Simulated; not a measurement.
# Ga2P2Be4Te4, r2SCAN: a self-consistent calculation at fixed positions

Program: an electronic-structure code (development build), plane waves with its own PAW datasets. The cell is a stack of two films. It was generated, and needn't be a real material.

## Input

Lengths are in Å, energies in eV and positions fractional. Keys for the starting density, mixing and convergence are left out.

```yaml
crystal:
  lattice:
    - [3.856821, -0.00738, 0.013672]
    - [1.934801, -3.343125, 0.003788]
    - [0.070359, 0.018115, 19.70006]
  atoms:
    - { symbol: Ga, position: [0.3506, 0.543941, 0.053771] }
    - { symbol: Ga, position: [0.717131, 0.847888, 0.207909] }
    - { symbol: P, position: [0.676937, 0.87013, 0.086863] }
    - { symbol: P, position: [0.056232, 0.17635, 0.251651] }
    - { symbol: Be, position: [0.410881, 0.208689, 0.402841] }
    - { symbol: Be, position: [0.730376, 0.594065, 0.555137] }
    - { symbol: Be, position: [0.087587, 0.907901, 0.719881] }
    - { symbol: Be, position: [0.379137, 0.29976, 0.877857] }
    - { symbol: Te, position: [0.725289, 0.611002, 0.434485] }
    - { symbol: Te, position: [0.067574, 0.91878, 0.603926] }
    - { symbol: Te, position: [0.461075, 0.156008, 0.761146] }
    - { symbol: Te, position: [0.787376, 0.595554, 0.919194] }
kpoints:
  mp_grid: { grid: [5, 5, 1], shift: [0.0, 0.0, 0.5] }
magnetization:
  spin_polarized: false
scf:
  occupations: { method: fermi_dirac }
  lower_state_search: "off"
hamiltonian:
  pseudopotentials: { kind: paw }
  xc: r2scan
basis:
  ecutwfc: 500
```

## Result

- Free energy: -37453.3268 eV per cell, -3121.1106 eV per atom (its zero depends on the PAW datasets)
- Energy extrapolated to zero smearing: -37453.3167 eV per cell
- Valence electrons: 108
- k-points at the start of the run: 13
- Spin: not polarised

Electrons near each atom are the smooth valence density's integral over a sphere (radii in Å: Ga 1.40, P 1.39, Be 1.31, Te 1.40). The spheres may overlap, only waves up to 11 Å⁻¹ are summed, and the values aren't ionic charges.

| Atom | Electrons |
|---|---|
| Ga 1 | 12.17 |
| Ga 2 | 12.25 |
| P 3 | 4.71 |
| P 4 | 4.49 |
| Be 5 | 2.00 |
| Be 6 | 1.99 |
| Be 7 | 2.25 |
| Be 8 | 2.20 |
| Te 9 | 14.44 |
| Te 10 | 14.37 |
| Te 11 | 14.42 |
| Te 12 | 14.36 |

Long-wave Fourier components of the smooth valence density, as its integral over the cell times exp(-iG·r), in electrons:

| h k l | d, Å | Re | Im |
|---|---|---|---|
| 0 0 1 | 19.700 | 5.16 | 5.36 |
| 0 0 2 | 9.850 | 3.97 | -4.94 |
| 0 0 3 | 6.567 | -4.49 | -1.74 |
| 0 0 4 | 4.925 | 2.99 | 10.6 |
| 0 0 5 | 3.940 | 16.8 | -10.1 |
| 1 1 0 | 3.345 | -13.9 | 0.57 |
| 0 1 0 | 3.339 | -2.80 | 18.4 |
| 1 0 0 | 3.334 | -6.77 | 15.8 |
| 1 1 1 | 3.301 | -11.0 | 14.0 |
| 1 1 -1 | 3.295 | -3.29 | 5.04 |
| 0 1 -1 | 3.293 | -24.7 | -6.29 |
| 0 1 1 | 3.291 | -0.54 | 6.05 |
| 1 0 1 | 3.291 | 0.06 | -0.86 |
| 1 0 -1 | 3.284 | -22.3 | -1.31 |

This state isn't known to be the ground state.
